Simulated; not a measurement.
# Hg2Cr2O6, PBE: a self-consistent calculation at fixed positions

Program: an electronic-structure code (development build), plane waves with its own PAW datasets. The cell is a known structure type with other elements put in, at an estimated volume. It was generated, and needn't be a real material.

## Input

Lengths are in Å, energies in eV and positions fractional. Keys for the starting density, mixing and convergence are left out.

```yaml
crystal:
  lattice:
    - [2.75139079, 4.765547, 0.0]
    - [-2.75139079, 4.765547, 0.0]
    - [-2.75139079, 1.58851195, 4.56134062]
  atoms:
    - { symbol: Hg, position: [0.0006, 0.9988, 0.0018] }
    - { symbol: Hg, position: [0.5006, 0.9988, 0.5018] }
    - { symbol: Cr, position: [0.2207, 0.5586, 0.6621] }
    - { symbol: Cr, position: [0.7207, 0.5586, 0.1621] }
    - { symbol: O, position: [0.4017, 0.6623, 0.8638] }
    - { symbol: O, position: [0.936, 0.5379, 0.8638] }
    - { symbol: O, position: [0.5261, 0.0722, 0.8638] }
    - { symbol: O, position: [0.436, 0.6623, 0.3638] }
    - { symbol: O, position: [0.0261, 0.5379, 0.3638] }
    - { symbol: O, position: [0.9017, 0.0722, 0.3638] }
kpoints:
  mp_grid: { grid: [4, 5, 4], shift: [0.5, 0.5, 0.0] }
magnetization:
  spin_polarized: true
  magnetic_field: -17.03
scf:
  occupations: { method: fermi_dirac }
hamiltonian:
  pseudopotentials: { kind: paw }
  xc: pbe
basis:
  ecutwfc: 420
```

## Result

- Free energy: -37781.6468 eV per cell, -3778.1647 eV per atom (its zero depends on the PAW datasets)
- Energy extrapolated to zero smearing: -37781.5463 eV per cell
- Valence electrons: 104
- k-points at the start of the run: 40
- Spin: collinear
- Total spin moment of the cell: about -4.0 μB

Electrons near each atom are the smooth valence density's integral over a sphere (radii in Å: Hg 1.40, Cr 1.40, O 0.95). The spheres may overlap, only waves up to 11 Å⁻¹ are summed, and the values aren't ionic charges. The spin moments are the program's own, from other spheres that don't overlap.

| Atom | Electrons | Spin moment, μB |
|---|---|---|
| Hg 1 | 18.50 | 0.01 |
| Hg 2 | 18.50 | 0.01 |
| Cr 3 | 13.92 | -1.85 |
| Cr 4 | 13.92 | -1.85 |
| O 5 | 5.61 | 0.09 |
| O 6 | 5.61 | 0.09 |
| O 7 | 5.61 | 0.09 |
| O 8 | 5.61 | 0.09 |
| O 9 | 5.61 | 0.09 |
| O 10 | 5.61 | 0.09 |

Long-wave Fourier components of the smooth valence density, as its integral over the cell times exp(-iG·r), in electrons:

| h k l | d, Å | Re | Im |
|---|---|---|---|
| 1 1 1 | 3.910 | 3.87 | -14.4 |
| 0 1 0 | 3.910 | 3.87 | 14.4 |
| 1 0 -1 | 3.910 | 3.87 | 14.4 |
| 0 1 2 | 2.779 | 31.6 | 5.60 |
| 1 0 1 | 2.779 | 31.6 | 5.60 |
| 1 1 -1 | 2.779 | 31.6 | -5.60 |
| 1 -1 -1 | 2.751 | 31.2 | 0.00 |
| 1 2 1 | 2.751 | 31.2 | 0.00 |
| 2 1 0 | 2.751 | 31.2 | 0.00 |
| 2 1 1 | 2.356 | 8.04 | -6.93 |
| 1 2 0 | 2.356 | 8.04 | 6.93 |
| 1 2 2 | 2.356 | -8.04 | 6.93 |
| 1 -1 0 | 2.356 | -8.04 | 6.93 |
| 1 -1 -2 | 2.356 | 8.04 | 6.93 |

This state isn't known to be the ground state.
